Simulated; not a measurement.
# Pd4Li4Al, PBE: a self-consistent calculation at fixed positions

Program: an electronic-structure code (development build), plane waves with its own PAW datasets. The system is an isolated atom, molecule or cluster in a periodic box.

## Input

Lengths are in Å, energies in eV and positions fractional. Keys for the starting density, mixing and convergence are left out.

```yaml
crystal:
  lattice:
    - [16.165887, 0.0, 0.0]
    - [0.0, 16.857983, 0.0]
    - [0.0, 0.0, 16.173371]
  atoms:
    - { symbol: Pd, position: [0.405667935, 0.516673616, 0.634718125], spin: 1 }
    - { symbol: Pd, position: [0.634549015, 0.596159612, 0.509566209], spin: 1 }
    - { symbol: Pd, position: [0.411614667, 0.543621766, 0.373211538], spin: 1 }
    - { symbol: Li, position: [0.458795502, 0.64955243, 0.508956711] }
    - { symbol: Pd, position: [0.53903302, 0.35044757, 0.491791745], spin: 1 }
    - { symbol: Li, position: [0.586954677, 0.454444805, 0.629742895] }
    - { symbol: Li, position: [0.365450985, 0.411069595, 0.488838954] }
    - { symbol: Al, position: [0.500346077, 0.500491812, 0.498333139] }
    - { symbol: Li, position: [0.593622027, 0.481322242, 0.365281875] }
kpoints:
  mp_grid: { grid: [1, 1, 1], shift: [0.0, 0.0, 0.0] }
magnetization:
  spin_polarized: true
scf:
  occupations: { method: cold, width: 0.0524 }
hamiltonian:
  pseudopotentials: { kind: paw }
  xc: pbe
total_charge: 1
basis:
  ecutwfc: 420
```

## Result

- Free energy: -29236.9747 eV per cell, -3248.5527 eV per atom (its zero depends on the PAW datasets)
- Energy extrapolated to zero smearing: -29236.9732 eV per cell
- Valence electrons: 86
- k-points at the start of the run: 1
- Spin: collinear
- Total spin moment of the cell: about 2.0 μB

Electrons near each atom are the smooth valence density's integral over a sphere (radii in Å: Pd 1.40, Li 1.40, Al 1.40). The spheres may overlap, only waves up to 11 Å⁻¹ are summed, and the values aren't ionic charges. The spin moments are the program's own, from other spheres that don't overlap.

| Atom | Electrons | Spin moment, μB |
|---|---|---|
| Pd 1 | 17.00 | 0.21 |
| Pd 2 | 17.01 | 0.21 |
| Pd 3 | 17.04 | 0.18 |
| Li 4 | 2.35 | 0.02 |
| Pd 5 | 17.03 | 0.21 |
| Li 6 | 2.31 | 0.02 |
| Li 7 | 2.33 | 0.02 |
| Al 8 | 2.02 | 0.04 |
| Li 9 | 2.29 | 0.02 |

Long-wave Fourier components of the smooth valence density, as its integral over the cell times exp(-iG·r), in electrons:

| h k l | d, Å | Re | Im |
|---|---|---|---|
| 0 1 0 | 16.858 | -71.9 | 2.11 |
| 0 0 1 | 16.173 | -71.5 | 0.63 |
| 1 0 0 | 16.166 | -70.6 | -1.50 |
| 0 1 1 | 11.671 | 59.0 | -1.46 |
| 0 1 -1 | 11.671 | 57.3 | 0.76 |
| 1 1 0 | 11.668 | 58.1 | 6.03 |
| 1 -1 0 | 11.668 | 59.0 | 3.32 |
| 1 0 1 | 11.434 | 58.8 | -3.76 |
| 1 0 -1 | 11.434 | 58.5 | -3.68 |
| 1 1 1 | 9.463 | -46.7 | -3.20 |
| 1 1 -1 | 9.463 | -44.3 | -1.47 |
| 1 -1 1 | 9.463 | -48.5 | 5.09 |
| 1 -1 -1 | 9.463 | -49.1 | 1.29 |
| 0 2 0 | 8.429 | 39.7 | -10.4 |

This state isn't known to be the ground state.
